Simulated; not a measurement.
# La2Ge4Si2Li, HSE06: a self-consistent calculation at fixed positions

Program: an electronic-structure code (development build), plane waves with its own PAW datasets. The cell is strained, with displaced atoms. It was generated, and needn't be a real material.

## Input

Lengths are in Å, energies in eV and positions fractional. Keys for the starting density, mixing and convergence are left out.

```yaml
crystal:
  lattice:
    - [4.130763, 0.001899, 0.000862]
    - [2.060558, -10.484505, -0.001044]
    - [-0.000909, -0.000612, -4.359808]
  atoms:
    - { symbol: La, position: [0.157138, 0.686018, 0.014599] }
    - { symbol: La, position: [0.824172, 0.326485, 0.979535] }
    - { symbol: Ge, position: [0.031184, 0.878801, 0.513302] }
    - { symbol: Ge, position: [0.939868, 0.112193, 0.529373] }
    - { symbol: Ge, position: [0.411437, 0.103568, 0.003961] }
    - { symbol: Ge, position: [0.590601, 0.869884, 0.015702] }
    - { symbol: Si, position: [0.283139, 0.455088, 0.500964] }
    - { symbol: Si, position: [0.695254, 0.573905, 0.498515] }
    - { symbol: Li, position: [0.021933, 0.99761, 0.003194] }
kpoints:
  mp_grid: { grid: [3, 1, 3], shift: [0, 0, 0] }
magnetization:
  spin_polarized: false
scf:
  occupations: { method: fermi_dirac }
hamiltonian:
  pseudopotentials: { kind: paw }
  xc: hse06
basis:
  ecutwfc: 420
```

## Result

The hybrid ran on the mesh above. Its free energy and density were then corrected to a 5×2×4 mesh, by adding the change that a PBE run showed between the two meshes.

- Free energy: -31172.5175 eV per cell, -3463.6131 eV per atom (its zero depends on the PAW datasets)
- Valence electrons: 89
- k-points at the start of the run: 5
- Spin: not polarised

Electrons near each atom are the smooth valence density's integral over a sphere (radii in Å: La 1.40, Ge 1.40, Si 1.40, Li 1.40). The spheres may overlap, only waves up to 11 Å⁻¹ are summed, and the values aren't ionic charges.

| Atom | Electrons |
|---|---|
| La 1 | 8.30 |
| La 2 | 8.18 |
| Ge 3 | 12.97 |
| Ge 4 | 12.93 |
| Ge 5 | 13.00 |
| Ge 6 | 13.06 |
| Si 7 | 3.32 |
| Si 8 | 3.32 |
| Li 9 | 3.80 |

Long-wave Fourier components of the smooth valence density, as its integral over the cell times exp(-iG·r), in electrons:

| h k l | d, Å | Re | Im |
|---|---|---|---|
| 0 1 0 | 10.486 | 27.6 | 3.24 |
| 0 2 0 | 5.243 | 1.60 | 0.64 |
| 0 0 1 | 4.360 | 11.0 | 1.84 |
| 1 0 0 | 4.054 | 9.52 | 1.95 |
| 1 1 0 | 4.052 | 6.72 | 0.62 |
| 0 1 1 | 4.026 | 3.49 | 1.87 |
| 0 1 -1 | 4.025 | -1.60 | -0.30 |
| 1 -1 0 | 3.558 | -0.68 | 0.18 |
| 1 2 0 | 3.555 | -11.3 | -1.10 |
| 0 3 0 | 3.495 | -14.0 | -4.82 |
| 0 2 1 | 3.353 | -5.02 | 1.16 |
| 0 2 -1 | 3.352 | -6.88 | 0.64 |
| 1 0 -1 | 2.969 | -27.2 | -5.00 |
| 1 1 -1 | 2.969 | -30.0 | -7.24 |

This state isn't known to be the ground state.
